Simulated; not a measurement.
# Sr2F2Se2S4, r2SCAN: a self-consistent calculation at fixed positions

Program: an electronic-structure code (development build), plane waves with its own PAW datasets. The cell is a known structure type with other elements put in, at an estimated volume. It was generated, and needn't be a real material.

## Input

Lengths are in Å, energies in eV and positions fractional. Keys for the starting density, mixing and convergence are left out.

```yaml
crystal:
  lattice:
    - [3.993821, 0.0, 0.0]
    - [0.0, 3.993821, 0.0]
    - [0.0, 0.0, 13.52553]
  atoms:
    - { symbol: Sr, position: [0.25, 0.25, 0.1025] }
    - { symbol: Sr, position: [0.75, 0.75, 0.8975] }
    - { symbol: F, position: [0.75, 0.25, 0.0] }
    - { symbol: F, position: [0.25, 0.75, 0.0] }
    - { symbol: Se, position: [0.25, 0.25, 0.6286] }
    - { symbol: Se, position: [0.75, 0.75, 0.3714] }
    - { symbol: S, position: [0.25, 0.25, 0.379] }
    - { symbol: S, position: [0.75, 0.75, 0.621] }
    - { symbol: S, position: [0.25, 0.25, 0.811] }
    - { symbol: S, position: [0.75, 0.75, 0.189] }
kpoints:
  mp_grid: { grid: [5, 5, 2], shift: [0.5, 0.5, 0.5] }
magnetization:
  spin_polarized: false
scf:
  occupations: { method: fermi_dirac }
  lower_state_search: "off"
hamiltonian:
  pseudopotentials: { kind: paw }
  xc: r2scan
basis:
  ecutwfc: 500
```

## Result

- Free energy: -23318.7202 eV per cell, -2331.8720 eV per atom (its zero depends on the PAW datasets)
- Energy extrapolated to zero smearing: -23318.6821 eV per cell
- Valence electrons: 90
- k-points at the start of the run: 6
- Spin: not polarised

Electrons near each atom are the smooth valence density's integral over a sphere (radii in Å: Sr 1.40, F 0.96, Se 1.40, S 1.32). The spheres may overlap, only waves up to 11 Å⁻¹ are summed, and the values aren't ionic charges.

| Atom | Electrons |
|---|---|
| Sr 1 | 8.07 |
| Sr 2 | 8.07 |
| F 3 | 6.78 |
| F 4 | 6.78 |
| Se 5 | 14.56 |
| Se 6 | 14.56 |
| S 7 | 4.95 |
| S 8 | 4.95 |
| S 9 | 5.25 |
| S 10 | 5.25 |

Long-wave Fourier components of the smooth valence density, as its integral over the cell times exp(-iG·r), in electrons:

| h k l | d, Å | Re | Im |
|---|---|---|---|
| 0 0 1 | 13.525 | 3.44 | 0.00 |
| 0 0 2 | 6.763 | 9.76 | 0.00 |
| 0 0 3 | 4.508 | 25.1 | 0.00 |
| 0 1 1 | 3.830 | 12.4 | 0.00 |
| 0 1 -1 | 3.830 | -12.4 | 0.00 |
| 1 0 1 | 3.830 | 12.4 | 0.00 |
| 1 0 -1 | 3.830 | -12.4 | 0.00 |
| 0 1 2 | 3.439 | -22.8 | 0.00 |
| 0 1 -2 | 3.439 | 22.8 | 0.00 |
| 1 0 2 | 3.439 | -22.8 | 0.00 |
| 1 0 -2 | 3.439 | 22.8 | 0.00 |
| 0 0 4 | 3.381 | -25.9 | 0.00 |
| 0 1 3 | 2.990 | -0.57 | 0.00 |
| 0 1 -3 | 2.990 | 0.57 | 0.00 |

This state isn't known to be the ground state.
